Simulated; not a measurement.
# RbScO2, r2SCAN: a self-consistent calculation at fixed positions

Program: an electronic-structure code (development build), plane waves with its own PAW datasets. The cell is a known structure type with other elements put in, at an estimated volume. It was generated, and needn't be a real material.

## Input

Lengths are in Å, energies in eV and positions fractional. Keys for the starting density, mixing and convergence are left out.

```yaml
crystal:
  lattice:
    - [3.327716, 0.0, 0.0]
    - [-1.663858, 2.88189, 0.0]
    - [0.0, -1.921257, 6.24762]
  atoms:
    - { symbol: Rb, position: [0.0, 0.0, 0.0] }
    - { symbol: Sc, position: [0.5, 0.0, 0.5] }
    - { symbol: O, position: [0.223, 0.446, 0.669] }
    - { symbol: O, position: [0.777, 0.554, 0.331] }
kpoints:
  mp_grid: { grid: [6, 6, 3], shift: [0.0, 0.5, 0.5] }
magnetization:
  spin_polarized: false
scf:
  occupations: { method: fermi_dirac, width: 0.0441 }
  lower_state_search: "off"
hamiltonian:
  pseudopotentials: { kind: paw }
  xc: r2scan
basis:
  ecutwfc: 500
```

## Result

- Free energy: -6562.2331 eV per cell, -1640.5583 eV per atom (its zero depends on the PAW datasets)
- Energy extrapolated to zero smearing: -6562.2331 eV per cell
- Valence electrons: 32
- k-points at the start of the run: 33
- Spin: not polarised

Electrons near each atom are the smooth valence density's integral over a sphere (radii in Å: Rb 1.40, Sc 1.40, O 0.95). The spheres may overlap, only waves up to 11 Å⁻¹ are summed, and the values aren't ionic charges.

| Atom | Electrons |
|---|---|
| Rb 1 | 7.55 |
| Sc 2 | 9.73 |
| O 3 | 5.71 |
| O 4 | 5.71 |

Long-wave Fourier components of the smooth valence density, as the integral over the cell of the density times exp(-iG·r), in electrons:

| h k l | d, Å | Re | Im |
|---|---|---|---|
| 0 0 1 | 6.248 | -7.70 | 0.00 |
| 0 0 2 | 3.124 | 5.84 | 0.00 |
| 0 1 -1 | 2.848 | -0.55 | 0.00 |
| 1 0 0 | 2.848 | -0.55 | 0.00 |
| 1 -1 0 | 2.848 | -0.55 | 0.00 |
| 0 1 0 | 2.755 | 1.34 | 0.00 |
| 1 0 -1 | 2.755 | 1.34 | 0.00 |
| 1 -1 1 | 2.755 | 1.34 | 0.00 |
| 0 1 -2 | 2.455 | 14.4 | 0.00 |
| 1 0 1 | 2.455 | 14.4 | 0.00 |
| 1 -1 -1 | 2.455 | 14.4 | 0.00 |
| 0 1 1 | 2.285 | 3.18 | 0.00 |
| 1 0 -2 | 2.285 | 3.18 | 0.00 |
| 1 -1 2 | 2.285 | 3.18 | 0.00 |

This state isn't known to be the ground state.
